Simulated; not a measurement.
# Ir2B2Ba, PBE with spin-orbit coupling: a self-consistent calculation at fixed positions

Program: an electronic-structure code (development build), plane waves with its own PAW datasets. The cell is strained, with displaced atoms. It was generated, and needn't be a real material.

## Input

Lengths are in Å, energies in eV and positions fractional. Keys for the starting density, mixing and convergence are left out.

```yaml
crystal:
  lattice:
    - [0.016166, 3.906996, 0.032343]
    - [3.877135, 0.016166, 0.060967]
    - [1.858283, 1.914702, -5.755824]
  atoms:
    - { symbol: Ir, position: [0.730398, 0.280057, 0.48255], spin: 1, spin_axis: [0.29291, 0.3018, -0.90726] }
    - { symbol: Ir, position: [0.254429, 0.749575, 0.501875], spin: 1, spin_axis: [0.29291, 0.3018, -0.90726] }
    - { symbol: B, position: [0.36642, 0.337962, 0.239196] }
    - { symbol: B, position: [0.56623, 0.630703, 0.749132] }
    - { symbol: Ba, position: [0.036262, 0.956253, 0.00841] }
kpoints:
  mp_grid: { grid: [5, 5, 3], shift: [0.5, 0.0, 0.0] }
magnetization:
  noncollinear: true
  spin_orbit: true
scf:
  occupations: { method: fermi_dirac }
hamiltonian:
  pseudopotentials: { kind: paw_fr }
  xc: pbe
basis:
  ecutwfc: 420
```

## Result

- Free energy: -30199.2638 eV per cell, -6039.8528 eV per atom (its zero depends on the PAW datasets)
- Energy extrapolated to zero smearing: -30199.2125 eV per cell
- Valence electrons: 50
- k-points at the start of the run: 75
- Spin: spinor wavefunctions, with every site's spin moment under 0.01 μB

Electrons near each atom are the smooth valence density's integral over a sphere (radii in Å: Ir 1.40, B 1.15, Ba 1.40). The spheres may overlap, only waves up to 11 Å⁻¹ are summed, and the values aren't ionic charges.

| Atom | Electrons |
|---|---|
| Ir 1 | 15.90 |
| Ir 2 | 15.93 |
| B 3 | 2.48 |
| B 4 | 2.50 |
| Ba 5 | 7.47 |

Long-wave Fourier components of the smooth valence density, as its integral over the cell times exp(-iG·r), in electrons:

| h k l | d, Å | Re | Im |
|---|---|---|---|
| 0 0 1 | 5.800 | -21.7 | -1.81 |
| 1 0 0 | 3.720 | 0.10 | -1.79 |
| 0 1 0 | 3.711 | 0.22 | 1.31 |
| 1 0 1 | 3.684 | 5.69 | -1.55 |
| 0 1 1 | 3.642 | 2.56 | 0.63 |
| 0 0 2 | 2.900 | 19.5 | 1.34 |
| 0 1 -1 | 2.780 | 7.32 | 0.62 |
| 1 0 -1 | 2.771 | 4.34 | -0.30 |
| 1 1 1 | 2.762 | -13.1 | 0.76 |
| 1 -1 0 | 2.740 | -12.9 | -3.61 |
| 1 0 2 | 2.726 | 0.71 | -0.95 |
| 0 1 2 | 2.696 | 4.23 | 0.66 |
| 1 1 0 | 2.527 | 18.7 | -0.64 |
| 1 -1 1 | 2.488 | 16.7 | 1.67 |

This state isn't known to be the ground state.
